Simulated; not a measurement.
# CrNaF6, a composed functional: a self-consistent calculation at fixed positions

Program: an electronic-structure code (development build), plane waves with its own PAW datasets. The cell is a known structure type with other elements put in, then strained and with its atoms displaced. It was generated, and needn't be a real material.

## Input

Lengths are in Å, energies in eV and positions fractional. Keys for the starting density, mixing and convergence are left out.

```yaml
crystal:
  lattice:
    - [-0.08173, 3.878827, 3.893985]
    - [3.844308, -0.085999, 3.898254]
    - [3.807425, 3.846213, -0.049115]
  atoms:
    - { symbol: Cr, position: [0.003045, 0.990711, 0.007422] }
    - { symbol: Na, position: [0.504917, 0.500216, 0.500142] }
    - { symbol: F, position: [0.785553, 0.219777, 0.22677] }
    - { symbol: F, position: [0.229606, 0.776183, 0.224776] }
    - { symbol: F, position: [0.224928, 0.778051, 0.775123] }
    - { symbol: F, position: [0.76556, 0.228724, 0.775773] }
    - { symbol: F, position: [0.228356, 0.233524, 0.770066] }
    - { symbol: F, position: [0.779833, 0.773048, 0.228165] }
kpoints:
  mp_grid: { grid: [4, 4, 4], shift: [0.0, 0.5, 0.0] }
magnetization:
  spin_polarized: false
scf:
  occupations: { method: fermi_dirac }
  lower_state_search: "off"
hamiltonian:
  pseudopotentials: { kind: paw }
  xc: { exchange: { slater: 0.34, pbe: 0.66 }, correlation: pbe }
basis:
  ecutwfc: 420
```

## Result

- Free energy: -9629.9366 eV per cell, -1203.7421 eV per atom (its zero depends on the PAW datasets)
- Energy extrapolated to zero smearing: -9629.8102 eV per cell
- Valence electrons: 65
- k-points at the start of the run: 32
- Spin: not polarised

Electrons near each atom are the smooth valence density's integral over a sphere (radii in Å: Cr 1.40, Na 1.40, F 0.96). The spheres may overlap, only waves up to 11 Å⁻¹ are summed, and the values aren't ionic charges.

| Atom | Electrons |
|---|---|
| Cr 1 | 16.36 |
| Na 2 | 8.74 |
| F 3 | 6.71 |
| F 4 | 6.71 |
| F 5 | 6.71 |
| F 6 | 6.67 |
| F 7 | 6.67 |
| F 8 | 6.71 |

Long-wave Fourier components of the smooth valence density, as its integral over the cell times exp(-iG·r), in electrons:

| h k l | d, Å | Re | Im |
|---|---|---|---|
| 0 1 0 | 4.549 | 9.20 | 0.52 |
| 1 0 0 | 4.543 | 9.33 | -0.08 |
| 0 0 1 | 4.491 | 9.01 | -0.44 |
| 1 1 1 | 4.417 | 8.70 | 0.02 |
| 1 1 0 | 3.920 | 30.3 | 0.40 |
| 1 0 1 | 3.904 | 30.1 | -1.79 |
| 0 1 1 | 3.865 | 30.4 | -0.30 |
| 1 -1 0 | 2.790 | 5.71 | -0.84 |
| 0 1 -1 | 2.786 | 5.41 | 1.44 |
| 1 0 -1 | 2.769 | 5.68 | 0.80 |
| 2 1 1 | 2.747 | 5.38 | -0.79 |
| 1 2 1 | 2.736 | 5.57 | 0.89 |
| 1 1 2 | 2.705 | 5.44 | -0.63 |
| 1 -1 1 | 2.380 | 0.71 | -0.99 |

This state isn't known to be the ground state.
